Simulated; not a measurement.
# CoSc3C4, PBEsol +U: a self-consistent calculation at fixed positions

Program: an electronic-structure code (development build), plane waves with its own PAW datasets. The cell is strained, with displaced atoms. It was generated, and needn't be a real material.

## Input

Lengths are in Å, energies in eV and positions fractional. Keys for the starting density, mixing and convergence are left out.

```yaml
crystal:
  lattice:
    - [-0.017394, 4.305009, -0.042114]
    - [3.405156, -0.013503, -0.013658]
    - [1.718003, 2.203497, -6.120975]
  atoms:
    - { symbol: Co, position: [0.99503, 0.495085, 0.995631] }
    - { symbol: Sc, position: [0.502955, 0.00393, 0.999116] }
    - { symbol: Sc, position: [0.811797, 0.81015, 0.376619] }
    - { symbol: Sc, position: [0.18256, 0.184103, 0.625657] }
    - { symbol: C, position: [0.453148, 0.612445, 0.750784] }
    - { symbol: C, position: [0.789527, 0.618098, 0.752644] }
    - { symbol: C, position: [0.537664, 0.376785, 0.247812] }
    - { symbol: C, position: [0.209106, 0.372606, 0.251279] }
kpoints:
  mp_grid: { grid: [5, 6, 3], shift: [0.5, 0.0, 0.0] }
magnetization:
  spin_polarized: false
scf:
  occupations: { method: fermi_dirac }
  lower_state_search: "off"
hamiltonian:
  pseudopotentials: { kind: paw }
  xc: pbesol
  hubbard:
    projectors: all-electron-ortho-atomic
    sites: [{ species: Sc, l: d, u_eff: 7.1 }]
basis:
  ecutwfc: 420
```

## Result

- Free energy: -12403.2373 eV per cell, -1550.4047 eV per atom (its zero depends on the PAW datasets)
- Energy extrapolated to zero smearing: -12403.1940 eV per cell
- Valence electrons: 66
- k-points at the start of the run: 46
- Spin: not polarised

Electrons near each atom are the smooth valence density's integral over a sphere (radii in Å: Co 1.39, Sc 1.40, C 1.06). The spheres may overlap, only waves up to 11 Å⁻¹ are summed, and the values aren't ionic charges.

| Atom | Electrons |
|---|---|
| Co 1 | 17.33 |
| Sc 2 | 9.83 |
| Sc 3 | 9.70 |
| Sc 4 | 9.73 |
| C 5 | 4.17 |
| C 6 | 4.20 |
| C 7 | 4.24 |
| C 8 | 4.23 |

Eigenvalues of the Hubbard occupation matrices (for one spin):

- Sc 2 3d: 0.07 0.13 0.15 0.20 0.25
- Sc 3 3d: 0.04 0.12 0.16 0.22 0.23
- Sc 4 3d: 0.04 0.12 0.16 0.22 0.23

Long-wave Fourier components of the smooth valence density, as its integral over the cell times exp(-iG·r), in electrons:

| h k l | d, Å | Re | Im |
|---|---|---|---|
| 0 0 1 | 6.092 | 11.9 | 0.59 |
| 1 0 1 | 4.083 | 8.02 | 1.11 |
| 1 0 0 | 4.034 | 8.47 | 0.54 |
| 0 1 1 | 3.286 | -8.61 | -1.05 |
| 0 1 0 | 3.272 | -8.89 | -0.74 |
| 0 0 2 | 3.046 | 9.43 | 0.84 |
| 1 0 2 | 2.983 | -1.78 | 1.30 |
| 1 0 -1 | 2.926 | -1.82 | -0.04 |
| 1 -1 0 | 2.681 | -1.83 | -0.12 |
| 1 1 1 | 2.660 | -2.05 | -0.35 |
| 0 1 2 | 2.620 | -10.2 | -0.97 |
| 0 1 -1 | 2.599 | -10.6 | -0.27 |
| 1 -1 1 | 2.459 | -23.7 | -0.45 |
| 1 1 2 | 2.454 | -23.8 | -1.52 |

This state isn't known to be the ground state.
